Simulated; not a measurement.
# Fe4Si2O8, a composed functional: a self-consistent calculation at fixed positions

Program: an electronic-structure code (development build), plane waves with its own PAW datasets. The cell matches entry 9005822 of the Crystallography Open Database, at 1.006 times its volume per atom.

## Input

Lengths are in Å, energies in eV and positions fractional. Keys for the starting density, mixing and convergence are left out.

```yaml
crystal:
  lattice:
    - [0.0, 4.12741624, 4.12741624]
    - [4.12741624, 0.0, 4.12741624]
    - [4.12741624, 4.12741624, 0.0]
  atoms:
    - { symbol: Fe, position: [0.625, 0.625, 0.625] }
    - { symbol: Fe, position: [0.125, 0.625, 0.625] }
    - { symbol: Fe, position: [0.625, 0.625, 0.125] }
    - { symbol: Fe, position: [0.625, 0.125, 0.625] }
    - { symbol: Si, position: [0.0, 0.0, 0.0] }
    - { symbol: Si, position: [0.25, 0.25, 0.25] }
    - { symbol: O, position: [0.3658, 0.3658, 0.3658] }
    - { symbol: O, position: [0.3474, 0.8842, 0.8842] }
    - { symbol: O, position: [0.3658, 0.3658, 0.9026] }
    - { symbol: O, position: [0.8842, 0.3474, 0.8842] }
    - { symbol: O, position: [0.9026, 0.3658, 0.3658] }
    - { symbol: O, position: [0.8842, 0.8842, 0.8842] }
    - { symbol: O, position: [0.3658, 0.9026, 0.3658] }
    - { symbol: O, position: [0.8842, 0.8842, 0.3474] }
kpoints:
  mp_grid: { grid: [4, 4, 4], shift: [0.0, 0.0, 0.0] }
magnetization:
  spin_polarized: false
scf:
  occupations: { method: gaussian, width: 0.0556 }
  lower_state_search: "off"
hamiltonian:
  pseudopotentials: { kind: paw }
  xc:
    exchange: { pbe: { weight: 1.0, kappa: 0.576, mu: 0.2295 } }
    correlation: lda
basis:
  ecutwfc: 420
```

## Result

- Free energy: -23929.3491 eV per cell, -1709.2392 eV per atom (its zero depends on the PAW datasets)
- Energy extrapolated to zero smearing: -23929.3487 eV per cell
- Valence electrons: 120
- k-points at the start of the run: 8
- Spin: not polarised

Electrons near each atom are the smooth valence density's integral over a sphere (radii in Å: Fe 1.40, Si 1.40, O 0.95). The spheres may overlap, only waves up to 11 Å⁻¹ are summed, and the values aren't ionic charges.

| Atom | Electrons |
|---|---|
| Fe 1 | 15.57 |
| Fe 2 | 15.57 |
| Fe 3 | 15.57 |
| Fe 4 | 15.57 |
| Si 5 | 6.71 |
| Si 6 | 6.71 |
| O 7 | 5.82 |
| O 8 | 5.82 |
| O 9 | 5.82 |
| O 10 | 5.82 |
| O 11 | 5.82 |
| O 12 | 5.82 |
| O 13 | 5.82 |
| O 14 | 5.82 |

Long-wave Fourier components of the smooth valence density, as its integral over the cell times exp(-iG·r), in electrons:

| h k l | d, Å | Re | Im |
|---|---|---|---|
| 0 0 1 | 4.766 | -14.6 | 14.6 |
| 0 1 0 | 4.766 | -14.6 | 14.6 |
| 1 0 0 | 4.766 | -14.6 | 14.6 |
| 1 1 1 | 4.766 | -14.6 | -14.6 |
| 0 1 -1 | 2.918 | 2.15 | 0.00 |
| 1 0 -1 | 2.918 | 2.15 | 0.00 |
| 1 1 2 | 2.918 | 2.15 | 0.00 |
| 1 2 1 | 2.918 | 2.15 | 0.00 |
| 1 -1 0 | 2.918 | 2.15 | 0.00 |
| 2 1 1 | 2.918 | 2.15 | 0.00 |
| 0 1 2 | 2.489 | 15.5 | 15.5 |
| 0 2 1 | 2.489 | 15.5 | 15.5 |
| 1 0 2 | 2.489 | 15.5 | 15.5 |
| 1 1 -1 | 2.489 | 15.5 | -15.5 |

This state isn't known to be the ground state.
